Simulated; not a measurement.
# Sr4Zn2S8, a composed functional: a self-consistent calculation at fixed positions

Program: an electronic-structure code (development build), plane waves with its own PAW datasets. The cell is a known structure type with other elements put in, at an estimated volume, with no exact symmetry. It was generated, and needn't be a real material.

## Input

Lengths are in Å, energies in eV and positions fractional. Keys for the starting density, mixing and convergence are left out.

```yaml
crystal:
  lattice:
    - [0.10072195, 5.51362606, 5.51530464]
    - [5.56331867, 0.03510063, 5.58092597]
    - [5.5506312, 5.56655991, 0.04778811]
  atoms:
    - { symbol: Sr, position: [0.637411, 0.619159, 0.620031] }
    - { symbol: Sr, position: [0.119764, 0.63792, 0.619953] }
    - { symbol: Sr, position: [0.614701, 0.645314, 0.12959] }
    - { symbol: Sr, position: [0.622676, 0.121136, 0.642167] }
    - { symbol: Zn, position: [0.996483, 0.016041, 0.997509] }
    - { symbol: Zn, position: [0.247727, 0.247764, 0.237671] }
    - { symbol: S, position: [0.377668, 0.374359, 0.374209] }
    - { symbol: S, position: [0.388493, 0.866246, 0.865627] }
    - { symbol: S, position: [0.37436, 0.381428, 0.864255] }
    - { symbol: S, position: [0.846689, 0.391761, 0.868191] }
    - { symbol: S, position: [0.877077, 0.37583, 0.37561] }
    - { symbol: S, position: [0.869956, 0.877019, 0.882359] }
    - { symbol: S, position: [0.375066, 0.868129, 0.369475] }
    - { symbol: S, position: [0.874739, 0.868408, 0.370578] }
kpoints:
  mp_grid: { grid: [3, 3, 3], shift: [0.5, 0.5, 0.0] }
magnetization:
  spin_polarized: false
scf:
  occupations: { method: fermi_dirac, width: 0.068 }
  lower_state_search: "off"
hamiltonian:
  pseudopotentials: { kind: paw }
  xc: { exchange: rpbe, correlation: none }
basis:
  ecutwfc: 420
```

## Result

- Free energy: -27685.6092 eV per cell, -1977.5435 eV per atom (its zero depends on the PAW datasets)
- Energy extrapolated to zero smearing: -27685.4756 eV per cell
- Valence electrons: 112
- k-points at the start of the run: 14
- Spin: not polarised

Electrons near each atom are the smooth valence density's integral over a sphere (radii in Å: Sr 1.40, Zn 1.40, S 1.32). The spheres may overlap, only waves up to 11 Å⁻¹ are summed, and the values aren't ionic charges.

| Atom | Electrons |
|---|---|
| Sr 1 | 8.33 |
| Sr 2 | 8.24 |
| Sr 3 | 8.30 |
| Sr 4 | 8.26 |
| Zn 5 | 11.15 |
| Zn 6 | 11.19 |
| S 7 | 5.27 |
| S 8 | 5.36 |
| S 9 | 5.38 |
| S 10 | 5.36 |
| S 11 | 5.36 |
| S 12 | 5.38 |
| S 13 | 5.41 |
| S 14 | 5.35 |

Long-wave Fourier components of the smooth valence density, as its integral over the cell times exp(-iG·r), in electrons:

| h k l | d, Å | Re | Im |
|---|---|---|---|
| 1 1 1 | 6.442 | -2.14 | 0.27 |
| 0 1 0 | 6.387 | -0.25 | 1.55 |
| 0 0 1 | 6.368 | 0.19 | 1.01 |
| 1 0 0 | 6.287 | -1.29 | 1.93 |
| 1 1 0 | 5.523 | -0.48 | -1.13 |
| 1 0 1 | 5.522 | -2.59 | -0.67 |
| 0 1 1 | 5.505 | 2.22 | -1.95 |
| 1 2 1 | 3.940 | 18.4 | -1.96 |
| 1 1 2 | 3.930 | 18.5 | 1.70 |
| 0 1 -1 | 3.912 | 18.8 | -1.55 |
| 2 1 1 | 3.898 | 18.5 | 2.91 |
| 1 -1 0 | 3.868 | 18.7 | 0.77 |
| 1 0 -1 | 3.860 | 18.6 | 0.49 |
| 1 2 2 | 3.354 | 16.1 | -17.7 |

This state isn't known to be the ground state.
